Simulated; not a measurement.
# Cd2Rh4Zn8, LDA: a self-consistent calculation at fixed positions

Program: an electronic-structure code (development build), plane waves with its own PAW datasets. The cell is a known structure type with other elements put in, at an estimated volume. It was generated, and needn't be a real material.

## Input

Lengths are in Å, energies in eV and positions fractional. Keys for the starting density, mixing and convergence are left out.

```yaml
crystal:
  lattice:
    - [0.0, 4.810275, 4.810275]
    - [4.810275, 0.0, 4.810275]
    - [4.810275, 4.810275, 0.0]
  atoms:
    - { symbol: Cd, position: [0.0, 0.0, 0.0] }
    - { symbol: Cd, position: [0.25, 0.25, 0.25] }
    - { symbol: Rh, position: [0.625, 0.625, 0.625] }
    - { symbol: Rh, position: [0.125, 0.625, 0.625] }
    - { symbol: Rh, position: [0.625, 0.625, 0.125] }
    - { symbol: Rh, position: [0.625, 0.125, 0.625] }
    - { symbol: Zn, position: [0.3912, 0.3912, 0.3912] }
    - { symbol: Zn, position: [0.4236, 0.8588, 0.8588] }
    - { symbol: Zn, position: [0.3912, 0.3912, 0.8264] }
    - { symbol: Zn, position: [0.8588, 0.4236, 0.8588] }
    - { symbol: Zn, position: [0.8264, 0.3912, 0.3912] }
    - { symbol: Zn, position: [0.8588, 0.8588, 0.8588] }
    - { symbol: Zn, position: [0.3912, 0.8264, 0.3912] }
    - { symbol: Zn, position: [0.8588, 0.8588, 0.4236] }
kpoints:
  mp_grid: { grid: [3, 3, 3], shift: [0.0, 0.0, 0.0] }
magnetization:
  spin_polarized: false
scf:
  occupations: { method: cold, width: 0.0253 }
  lower_state_search: "off"
hamiltonian:
  pseudopotentials: { kind: paw }
  xc: lda
basis:
  ecutwfc: 420
```

## Result

- Free energy: -67310.9353 eV per cell, -4807.9240 eV per atom (its zero depends on the PAW datasets)
- Energy extrapolated to zero smearing: -67310.9330 eV per cell
- Valence electrons: 204
- k-points at the start of the run: 4
- Spin: not polarised

Electrons near each atom are the smooth valence density's integral over a sphere (radii in Å: Cd 1.40, Rh 1.40, Zn 1.40). The spheres may overlap, only waves up to 11 Å⁻¹ are summed, and the values aren't ionic charges.

| Atom | Electrons |
|---|---|
| Cd 1 | 19.05 |
| Cd 2 | 19.05 |
| Rh 3 | 16.87 |
| Rh 4 | 16.87 |
| Rh 5 | 16.87 |
| Rh 6 | 16.87 |
| Zn 7 | 12.04 |
| Zn 8 | 12.04 |
| Zn 9 | 12.04 |
| Zn 10 | 12.04 |
| Zn 11 | 12.04 |
| Zn 12 | 12.04 |
| Zn 13 | 12.04 |
| Zn 14 | 12.04 |

Long-wave Fourier components of the smooth valence density, as its integral over the cell times exp(-iG·r), in electrons:

| h k l | d, Å | Re | Im |
|---|---|---|---|
| 0 0 1 | 5.554 | -12.4 | 12.4 |
| 0 1 0 | 5.554 | -12.4 | 12.4 |
| 1 0 0 | 5.554 | -12.4 | 12.4 |
| 1 1 1 | 5.554 | -12.4 | -12.4 |
| 0 1 -1 | 3.401 | 31.9 | 0.00 |
| 1 0 -1 | 3.401 | 31.9 | 0.00 |
| 1 1 2 | 3.401 | 31.9 | 0.00 |
| 1 2 1 | 3.401 | 31.9 | 0.00 |
| 1 -1 0 | 3.401 | 31.9 | 0.00 |
| 2 1 1 | 3.401 | 31.9 | 0.00 |
| 0 1 2 | 2.901 | 25.4 | 25.4 |
| 0 2 1 | 2.901 | 25.4 | 25.4 |
| 1 0 2 | 2.901 | 25.4 | 25.4 |
| 1 1 -1 | 2.901 | 25.4 | -25.4 |

This state isn't known to be the ground state.
